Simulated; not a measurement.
# F12Ti2Ag2, PBE +U: a self-consistent calculation at fixed positions

Program: an electronic-structure code (development build), plane waves with its own PAW datasets. The cell matches entry 1509334 of the Crystallography Open Database, at 0.972 times its volume per atom.

## Input

Lengths are in Å, energies in eV and positions fractional. Keys for the starting density, mixing and convergence are left out.

```yaml
crystal:
  lattice:
    - [4.98589665, -2.96826159, 4.77118761]
    - [-2.43662422, 4.4933108, 0.0]
    - [5.23504193, 2.96826159, -4.77118761]
  atoms:
    - { symbol: F, position: [0.1519, 0.4397, 0.4283] }
    - { symbol: F, position: [0.6519, 0.4397, 0.9283] }
    - { symbol: F, position: [0.3481, 0.5603, 0.0717] }
    - { symbol: F, position: [0.8481, 0.5603, 0.5717] }
    - { symbol: Ti, position: [0.0, 0.0, 0.5], spin: 1.0 }
    - { symbol: Ti, position: [0.5, 0.0, 0.0], spin: -1.0 }
    - { symbol: F, position: [0.4981, 0.8775, 0.7704] }
    - { symbol: F, position: [0.9981, 0.8775, 0.2704] }
    - { symbol: F, position: [0.0019, 0.1225, 0.7296] }
    - { symbol: F, position: [0.5019, 0.1225, 0.2296] }
    - { symbol: F, position: [0.29805, 0.1258, 0.56515] }
    - { symbol: F, position: [0.79805, 0.1258, 0.06515] }
    - { symbol: F, position: [0.20195, 0.8742, 0.93485] }
    - { symbol: F, position: [0.70195, 0.8742, 0.43485] }
    - { symbol: Ag, position: [0.0, 0.0, 0.0] }
    - { symbol: Ag, position: [0.5, 0.0, 0.5] }
kpoints:
  mp_grid: { grid: [3, 5, 3], shift: [0.5, 0.0, 0.0] }
magnetization:
  spin_polarized: true
scf:
  occupations: { method: cold, width: 0.1288 }
hamiltonian:
  pseudopotentials: { kind: paw }
  xc: pbe
  hubbard: { projectors: atomic, sites: [{ species: Ti, l: d, u_eff: 6.1 }] }
basis:
  ecutwfc: 420
```

## Result

- Free energy: -29874.2011 eV per cell, -1867.1376 eV per atom (its zero depends on the PAW datasets)
- Energy extrapolated to zero smearing: -29874.2023 eV per cell
- Valence electrons: 146
- k-points at the start of the run: 23
- Spin: collinear
- Total spin moment of the cell: about -2.0 μB

Electrons near each atom are the smooth valence density's integral over a sphere (radii in Å: F 0.96, Ti 1.40, Ag 1.40). The spheres may overlap, only waves up to 11 Å⁻¹ are summed, and the values aren't ionic charges. The spin moments are the program's own, from other spheres that don't overlap.

| Atom | Electrons | Spin moment, μB |
|---|---|---|
| F 1 | 6.74 | -0.02 |
| F 2 | 6.74 | -0.02 |
| F 3 | 6.74 | -0.02 |
| F 4 | 6.74 | -0.02 |
| Ti 5 | 12.44 | 0.00 |
| Ti 6 | 12.44 | 0.00 |
| F 7 | 6.73 | -0.07 |
| F 8 | 6.73 | -0.07 |
| F 9 | 6.73 | -0.07 |
| F 10 | 6.73 | -0.07 |
| F 11 | 6.73 | -0.09 |
| F 12 | 6.73 | -0.09 |
| F 13 | 6.73 | -0.09 |
| F 14 | 6.73 | -0.09 |
| Ag 15 | 17.89 | -0.58 |
| Ag 16 | 17.89 | -0.58 |

Long-wave Fourier components of the smooth valence density, as the integral over the cell of the density times exp(-iG·r), in electrons:

| h k l | d, Å | Re | Im |
|---|---|---|---|
| 1 0 -1 | 4.771 | 2.50 | 0.00 |
| 1 -1 -1 | 4.280 | 2.62 | 0.00 |
| 1 0 1 | 4.279 | 4.17 | 0.00 |
| 1 -1 1 | 4.211 | 7.31 | 0.00 |
| 0 1 0 | 3.815 | 56.7 | 0.00 |
| 0 0 2 | 3.815 | 53.1 | 0.00 |
| 2 -1 0 | 3.725 | 54.3 | 0.00 |
| 2 -1 -2 | 2.791 | 28.3 | 0.00 |
| 2 0 0 | 2.791 | 33.7 | 0.00 |
| 0 1 -2 | 2.789 | 28.7 | 0.00 |
| 0 1 2 | 2.614 | 11.1 | 0.00 |
| 2 -2 0 | 2.555 | 6.85 | 0.00 |
| 2 -1 2 | 2.554 | 4.28 | 0.00 |
| 1 1 -1 | 2.421 | 16.1 | 0.00 |

This state isn't known to be the ground state.
